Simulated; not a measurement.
# B4Ba, r2SCAN with spin-orbit coupling: a self-consistent calculation at fixed positions

Program: an electronic-structure code (development build), plane waves with its own PAW datasets. The cell is a known structure type with other elements put in, then strained and with its atoms displaced. It was generated, and needn't be a real material.

## Input

Lengths are in Å, energies in eV and positions fractional. Keys for the starting density, mixing and convergence are left out.

```yaml
crystal:
  lattice:
    - [-0.067057, 3.873811, 0.011134]
    - [3.861677, -0.067057, -0.050223]
    - [1.95684, 1.89018, -4.450607]
  atoms:
    - { symbol: B, position: [0.816524, 0.263194, 0.499482] }
    - { symbol: B, position: [0.223132, 0.714626, 0.576752] }
    - { symbol: B, position: [0.44102, 0.407115, 0.212138] }
    - { symbol: B, position: [0.572917, 0.548592, 0.771649] }
    - { symbol: Ba, position: [0.035251, 0.0897, 0.962067] }
kpoints:
  mp_grid: { grid: [5, 5, 4], shift: [0.0, 0.0, 0.0] }
magnetization:
  noncollinear: true
  spin_orbit: true
scf:
  occupations: { method: fermi_dirac }
hamiltonian:
  pseudopotentials: { kind: paw_fr }
  xc: r2scan
basis:
  ecutwfc: 500
```

## Result

- Free energy: -6570.0105 eV per cell, -1314.0021 eV per atom (its zero depends on the PAW datasets)
- Energy extrapolated to zero smearing: -6569.9968 eV per cell
- Valence electrons: 22
- k-points at the start of the run: 51
- Spin: spinor wavefunctions, with every site's spin moment under 0.01 μB

Electrons near each atom are the smooth valence density's integral over a sphere (radii in Å: B 1.15, Ba 1.40). The spheres may overlap, only waves up to 11 Å⁻¹ are summed, and the values aren't ionic charges.

| Atom | Electrons |
|---|---|
| B 1 | 2.33 |
| B 2 | 2.47 |
| B 3 | 2.40 |
| B 4 | 2.72 |
| Ba 5 | 7.75 |

Long-wave Fourier components of the smooth valence density, as its integral over the cell times exp(-iG·r), in electrons:

| h k l | d, Å | Re | Im |
|---|---|---|---|
| 0 0 1 | 4.430 | 2.70 | 2.39 |
| 0 1 1 | 3.572 | 2.08 | -1.85 |
| 1 0 0 | 3.555 | 2.28 | -0.99 |
| 1 0 1 | 3.541 | 2.51 | 0.14 |
| 0 1 0 | 3.504 | 0.27 | -2.86 |
| 1 -1 0 | 2.782 | 2.81 | 0.96 |
| 1 1 1 | 2.687 | 2.10 | -0.44 |
| 1 -1 -1 | 2.380 | 3.72 | 0.15 |
| 0 1 2 | 2.376 | 3.47 | -0.10 |
| 1 0 -1 | 2.354 | 1.24 | -0.86 |
| 1 0 2 | 2.342 | 2.60 | 0.64 |
| 1 -1 1 | 2.332 | 3.07 | 0.32 |
| 0 1 -1 | 2.316 | 2.14 | -0.95 |
| 1 1 2 | 2.313 | 2.40 | -1.32 |

This state isn't known to be the ground state.
